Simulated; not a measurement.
# Ge2Se2Y2, r2SCAN: a self-consistent calculation at fixed positions

Program: an electronic-structure code (development build), plane waves with its own PAW datasets. The cell is a known structure type with other elements put in, then strained and with its atoms displaced. It was generated, and needn't be a real material.

## Input

Lengths are in Å, energies in eV and positions fractional. Keys for the starting density, mixing and convergence are left out.

```yaml
crystal:
  lattice:
    - [3.819327, 0.00314, -0.022183]
    - [0.00314, 3.82088, -0.010234]
    - [-0.051172, -0.023609, 8.796372]
  atoms:
    - { symbol: Ge, position: [0.052515, 0.003552, 0.026555] }
    - { symbol: Ge, position: [0.468213, 0.543626, 0.978848] }
    - { symbol: Se, position: [0.489199, 0.004214, 0.613502] }
    - { symbol: Se, position: [0.001705, 0.470611, 0.402505] }
    - { symbol: "Y", position: [0.442503, 0.027971, 0.269298] }
    - { symbol: "Y", position: [0.961277, 0.533855, 0.752153] }
kpoints:
  mp_grid: { grid: [5, 5, 2], shift: [0.0, 0.5, 0.5] }
magnetization:
  spin_polarized: false
scf:
  occupations: { method: fermi_dirac }
  lower_state_search: "off"
hamiltonian:
  pseudopotentials: { kind: paw }
  xc: r2scan
basis:
  ecutwfc: 500
```

## Result

- Free energy: -27288.0729 eV per cell, -4548.0122 eV per atom (its zero depends on the PAW datasets)
- Energy extrapolated to zero smearing: -27288.0373 eV per cell
- Valence electrons: 82
- k-points at the start of the run: 25
- Spin: not polarised

Electrons near each atom are the smooth valence density's integral over a sphere (radii in Å: Ge 1.40, Se 1.40, Y 1.40). The spheres may overlap, only waves up to 11 Å⁻¹ are summed, and the values aren't ionic charges.

| Atom | Electrons |
|---|---|
| Ge 1 | 13.14 |
| Ge 2 | 13.13 |
| Se 3 | 15.15 |
| Se 4 | 15.17 |
| Y 5 | 8.97 |
| Y 6 | 8.92 |

Long-wave Fourier components of the smooth valence density, as its integral over the cell times exp(-iG·r), in electrons:

| h k l | d, Å | Re | Im |
|---|---|---|---|
| 0 0 1 | 8.796 | 1.21 | 0.84 |
| 0 0 2 | 4.398 | 13.8 | 0.59 |
| 0 1 0 | 3.821 | 0.67 | 0.34 |
| 1 0 0 | 3.819 | -0.09 | -7.49 |
| 1 0 -1 | 3.518 | 3.15 | 1.73 |
| 0 1 -1 | 3.511 | 3.98 | 5.33 |
| 0 1 1 | 3.498 | -3.79 | 4.28 |
| 1 0 1 | 3.488 | -3.87 | -10.7 |
| 0 0 3 | 2.932 | 27.3 | -2.52 |
| 1 0 -2 | 2.900 | 2.02 | -18.5 |
| 0 1 -2 | 2.892 | -2.80 | 26.4 |
| 0 1 2 | 2.877 | -0.74 | -23.5 |
| 1 0 2 | 2.867 | 0.52 | 9.79 |
| 1 1 0 | 2.703 | -11.7 | -7.03 |

This state isn't known to be the ground state.
